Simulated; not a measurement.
# BeF4, B3LYP: a self-consistent calculation at fixed positions

Program: an electronic-structure code (development build), plane waves with its own PAW datasets. The system is an isolated atom, molecule or cluster in a periodic box.

## Input

Lengths are in Å, energies in eV and positions fractional. Keys for the starting density, mixing and convergence are left out.

```yaml
crystal:
  lattice:
    - [12.023642, 0.0, 0.0]
    - [0.0, 12.023642, 0.0]
    - [0.0, 0.0, 12.023642]
  atoms:
    - { symbol: Be, position: [0.5, 0.5, 0.5] }
    - { symbol: F, position: [0.631484531, 0.5, 0.5] }
    - { symbol: F, position: [0.5, 0.631484531, 0.5] }
    - { symbol: F, position: [0.368515469, 0.5, 0.5] }
    - { symbol: F, position: [0.5, 0.368515469, 0.5] }
kpoints:
  mp_grid: { grid: [1, 1, 1], shift: [0, 0, 0] }
magnetization:
  spin_polarized: true
scf:
  occupations: { method: cold, width: 0.148 }
hamiltonian:
  pseudopotentials: { kind: paw }
  xc: b3lyp
total_charge: -1
basis:
  ecutwfc: 420
```

## Result

- Free energy: -3340.4066 eV per cell, -668.0813 eV per atom (its zero depends on the PAW datasets)
- Valence electrons: 31
- k-points at the start of the run: 1
- Spin: collinear
- Total spin moment of the cell: about 1.0 μB

Electrons near each atom are the smooth valence density's integral over a sphere (radii in Å: Be 1.31, F 0.96). The spheres may overlap, only waves up to 11 Å⁻¹ are summed, and the values aren't ionic charges. The spin moments are the program's own, from other spheres that don't overlap.

| Atom | Electrons | Spin moment, μB |
|---|---|---|
| Be 1 | 5.18 | -0.01 |
| F 2 | 6.66 | 0.23 |
| F 3 | 6.66 | 0.23 |
| F 4 | 6.66 | 0.23 |
| F 5 | 6.66 | 0.23 |

Long-wave Fourier components of the smooth valence density, as its integral over the cell times exp(-iG·r), in electrons:

| h k l | d, Å | Re | Im |
|---|---|---|---|
| 0 0 1 | 12.024 | -30.3 | 0.00 |
| 0 1 0 | 12.024 | -25.6 | 0.00 |
| 1 0 0 | 12.024 | -25.6 | 0.00 |
| 0 1 1 | 8.502 | 25.0 | 0.00 |
| 0 1 -1 | 8.502 | 25.0 | 0.00 |
| 1 0 1 | 8.502 | 25.0 | 0.00 |
| 1 0 -1 | 8.502 | 25.0 | 0.00 |
| 1 1 0 | 8.502 | 20.4 | 0.00 |
| 1 -1 0 | 8.502 | 20.4 | 0.00 |
| 1 1 1 | 6.942 | -19.9 | 0.00 |
| 1 1 -1 | 6.942 | -19.9 | 0.00 |
| 1 -1 1 | 6.942 | -19.9 | 0.00 |
| 1 -1 -1 | 6.942 | -19.9 | 0.00 |
| 0 0 2 | 6.012 | 28.4 | 0.00 |

This state isn't known to be the ground state.
